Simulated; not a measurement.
# SBeBr4, a composed functional: a self-consistent calculation at fixed positions

Program: an electronic-structure code (development build), plane waves with its own PAW datasets. The cell is a known structure type with other elements put in, at an estimated volume. It was generated, and needn't be a real material.

## Input

Lengths are in Å, energies in eV and positions fractional. Keys for the starting density, mixing and convergence are left out.

```yaml
crystal:
  lattice:
    - [0.0, 6.265939, 0.0]
    - [6.265939, 0.0, 0.0]
    - [3.13297, 3.13297, -4.814586]
  atoms:
    - { symbol: S, position: [0.0, 0.0, 0.0] }
    - { symbol: Be, position: [0.75, 0.25, 0.5] }
    - { symbol: Br, position: [0.364, 0.002, 0.74] }
    - { symbol: Br, position: [0.998, 0.104, 0.26] }
    - { symbol: Br, position: [0.896, 0.258, 0.74] }
    - { symbol: Br, position: [0.742, 0.636, 0.26] }
kpoints:
  mp_grid: { grid: [2, 2, 2], shift: [0, 0, 0] }
magnetization:
  spin_polarized: false
scf:
  occupations: { method: fermi_dirac }
hamiltonian:
  pseudopotentials: { kind: paw }
  xc:
    exchange: pbe
    correlation: pbe
    exx: { coeff: 0.377, omega: 0.114 }
basis:
  ecutwfc: 420
```

## Result

The hybrid ran on the mesh above. Its free energy and density were then corrected to a 4×4×4 mesh, by adding the change that a PBE run showed between the two meshes.

- Free energy: -12133.5027 eV per cell, -2022.2504 eV per atom (its zero depends on the PAW datasets)
- Valence electrons: 36
- k-points at the start of the run: 4
- Spin: not polarised

Electrons near each atom are the smooth valence density's integral over a sphere (radii in Å: S 1.32, Be 1.31, Br 1.40). The spheres may overlap, only waves up to 11 Å⁻¹ are summed, and the values aren't ionic charges.

| Atom | Electrons |
|---|---|
| S 1 | 6.22 |
| Be 2 | 2.25 |
| Br 3 | 6.41 |
| Br 4 | 6.41 |
| Br 5 | 6.41 |
| Br 6 | 6.41 |

Long-wave Fourier components of the smooth valence density, as its integral over the cell times exp(-iG·r), in electrons:

| h k l | d, Å | Re | Im |
|---|---|---|---|
| 0 1 0 | 5.252 | 10.0 | -5.75 |
| 0 1 1 | 5.252 | 10.0 | 5.75 |
| 1 0 0 | 5.252 | 10.0 | 5.75 |
| 1 0 1 | 5.252 | 10.0 | -5.75 |
| 0 0 1 | 4.815 | 1.75 | 0.00 |
| 1 1 1 | 4.431 | 4.16 | 0.00 |
| 1 -1 0 | 4.431 | 4.16 | 0.00 |
| 1 1 0 | 3.260 | 3.37 | -9.30 |
| 1 -1 1 | 3.260 | 3.37 | -9.30 |
| 1 -1 -1 | 3.260 | 3.37 | 9.30 |
| 1 1 2 | 3.260 | 3.37 | 9.30 |
| 0 2 1 | 3.133 | -3.00 | 0.00 |
| 2 0 1 | 3.133 | -3.00 | 0.00 |
| 0 1 -1 | 2.857 | -0.86 | -1.54 |

This state isn't known to be the ground state.
